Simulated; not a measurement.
# RhLu, RPBE with spin-orbit coupling: a self-consistent calculation at fixed positions

Program: an electronic-structure code (development build), plane waves with its own PAW datasets. The cell is strained, with displaced atoms. It was generated, and needn't be a real material.

## Input

Lengths are in Å, energies in eV and positions fractional. Keys for the starting density, mixing and convergence are left out.

```yaml
crystal:
  lattice:
    - [3.316614, 0.008001, 0.020979]
    - [0.008001, 3.246727, 0.02381]
    - [0.020979, 0.02381, 3.33396]
  atoms:
    - { symbol: Rh, position: [0.51118, 0.506232, 0.511032] }
    - { symbol: Lu, position: [0.994508, 0.003089, 0.008082] }
kpoints:
  mp_grid: { grid: [5, 6, 5], shift: [0.5, 0.0, 0.0] }
magnetization:
  noncollinear: true
  spin_orbit: true
scf:
  occupations: { method: fermi_dirac }
hamiltonian:
  pseudopotentials: { kind: paw_fr }
  xc: rpbe
basis:
  ecutwfc: 420
```

## Result

- Free energy: -21175.7553 eV per cell, -10587.8777 eV per atom (its zero depends on the PAW datasets)
- Energy extrapolated to zero smearing: -21175.7382 eV per cell
- Valence electrons: 42
- k-points at the start of the run: 76
- Spin: spinor wavefunctions, with every site's spin moment under 0.01 μB

Electrons near each atom are the smooth valence density's integral over a sphere (radii in Å: Rh 1.40, Lu 1.40). The spheres may overlap, only waves up to 11 Å⁻¹ are summed, and the values aren't ionic charges.

| Atom | Electrons |
|---|---|
| Rh 1 | 16.34 |
| Lu 2 | 23.11 |

Long-wave Fourier components of the smooth valence density, as the integral over the cell of the density times exp(-iG·r), in electrons:

| h k l | d, Å | Re | Im |
|---|---|---|---|
| 0 0 1 | 3.333 | 6.56 | -0.12 |
| 1 0 0 | 3.316 | 6.57 | 1.45 |
| 0 1 0 | 3.246 | 6.55 | 0.10 |
| 1 0 1 | 2.366 | 22.9 | -1.41 |
| 0 1 1 | 2.343 | 22.7 | -1.92 |
| 1 0 -1 | 2.336 | 22.6 | 1.22 |
| 1 1 0 | 2.325 | 22.6 | -0.68 |
| 1 -1 0 | 2.314 | 22.5 | 0.52 |
| 0 1 -1 | 2.309 | 22.4 | 0.69 |
| 1 1 1 | 1.925 | 5.96 | 0.67 |
| 1 -1 -1 | 1.903 | 5.77 | 1.01 |
| 1 -1 1 | 1.900 | 5.86 | 0.64 |
| 1 1 -1 | 1.890 | 5.79 | 1.02 |
| 0 0 2 | 1.667 | 14.7 | -1.68 |

This state isn't known to be the ground state.
